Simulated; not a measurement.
# Ge4Ca2Pb4, PBE: a self-consistent calculation at fixed positions

Program: an electronic-structure code (development build), plane waves with its own PAW datasets. The cell is a known structure type with other elements put in, at an estimated volume. It was generated, and needn't be a real material.

## Input

Lengths are in Å, energies in eV and positions fractional. Keys for the starting density, mixing and convergence are left out.

```yaml
crystal:
  lattice:
    - [4.735418, 0.0, 0.0]
    - [0.0, 4.735418, 0.0]
    - [0.0, 0.0, 11.68541]
  atoms:
    - { symbol: Ge, position: [0.25, 0.25, 0.368] }
    - { symbol: Ge, position: [0.75, 0.75, 0.632] }
    - { symbol: Ca, position: [0.25, 0.25, 0.749] }
    - { symbol: Ca, position: [0.75, 0.75, 0.251] }
    - { symbol: Pb, position: [0.25, 0.25, 0.108] }
    - { symbol: Pb, position: [0.75, 0.75, 0.892] }
    - { symbol: Ge, position: [0.75, 0.25, 0.0] }
    - { symbol: Ge, position: [0.25, 0.75, 0.0] }
    - { symbol: Pb, position: [0.75, 0.25, 0.5] }
    - { symbol: Pb, position: [0.25, 0.75, 0.5] }
kpoints:
  mp_grid: { grid: [4, 4, 2], shift: [0.0, 0.0, 0.5] }
magnetization:
  spin_polarized: false
scf:
  occupations: { method: gaussian, width: 0.027 }
  lower_state_search: "off"
hamiltonian:
  pseudopotentials: { kind: paw }
  xc: pbe
basis:
  ecutwfc: 420
```

## Result

- Free energy: -68437.2047 eV per cell, -6843.7205 eV per atom (its zero depends on the PAW datasets)
- Energy extrapolated to zero smearing: -68437.2047 eV per cell
- Valence electrons: 132
- k-points at the start of the run: 6
- Spin: not polarised

Electrons near each atom are the smooth valence density's integral over a sphere (radii in Å: Ge 1.40, Ca 1.40, Pb 1.40). The spheres may overlap, only waves up to 11 Å⁻¹ are summed, and the values aren't ionic charges.

| Atom | Electrons |
|---|---|
| Ge 1 | 12.86 |
| Ge 2 | 12.86 |
| Ca 3 | 8.30 |
| Ca 4 | 8.30 |
| Pb 5 | 12.28 |
| Pb 6 | 12.28 |
| Ge 7 | 13.02 |
| Ge 8 | 13.02 |
| Pb 9 | 12.16 |
| Pb 10 | 12.16 |

Long-wave Fourier components of the smooth valence density, as its integral over the cell times exp(-iG·r), in electrons:

| h k l | d, Å | Re | Im |
|---|---|---|---|
| 0 0 1 | 11.685 | 2.78 | 0.00 |
| 0 0 2 | 5.843 | 34.5 | 0.00 |
| 0 1 1 | 4.389 | -15.6 | 0.00 |
| 0 1 -1 | 4.389 | 15.6 | 0.00 |
| 1 0 1 | 4.389 | -15.6 | 0.00 |
| 1 0 -1 | 4.389 | 15.6 | 0.00 |
| 0 0 3 | 3.895 | 12.6 | 0.00 |
| 0 1 2 | 3.679 | 3.61 | 0.00 |
| 0 1 -2 | 3.679 | -3.61 | 0.00 |
| 1 0 2 | 3.679 | 3.61 | 0.00 |
| 1 0 -2 | 3.679 | -3.61 | 0.00 |
| 1 1 0 | 3.348 | -11.9 | 0.00 |
| 1 -1 0 | 3.348 | 11.9 | 0.00 |
| 1 1 1 | 3.219 | 5.20 | 0.00 |

This state isn't known to be the ground state.
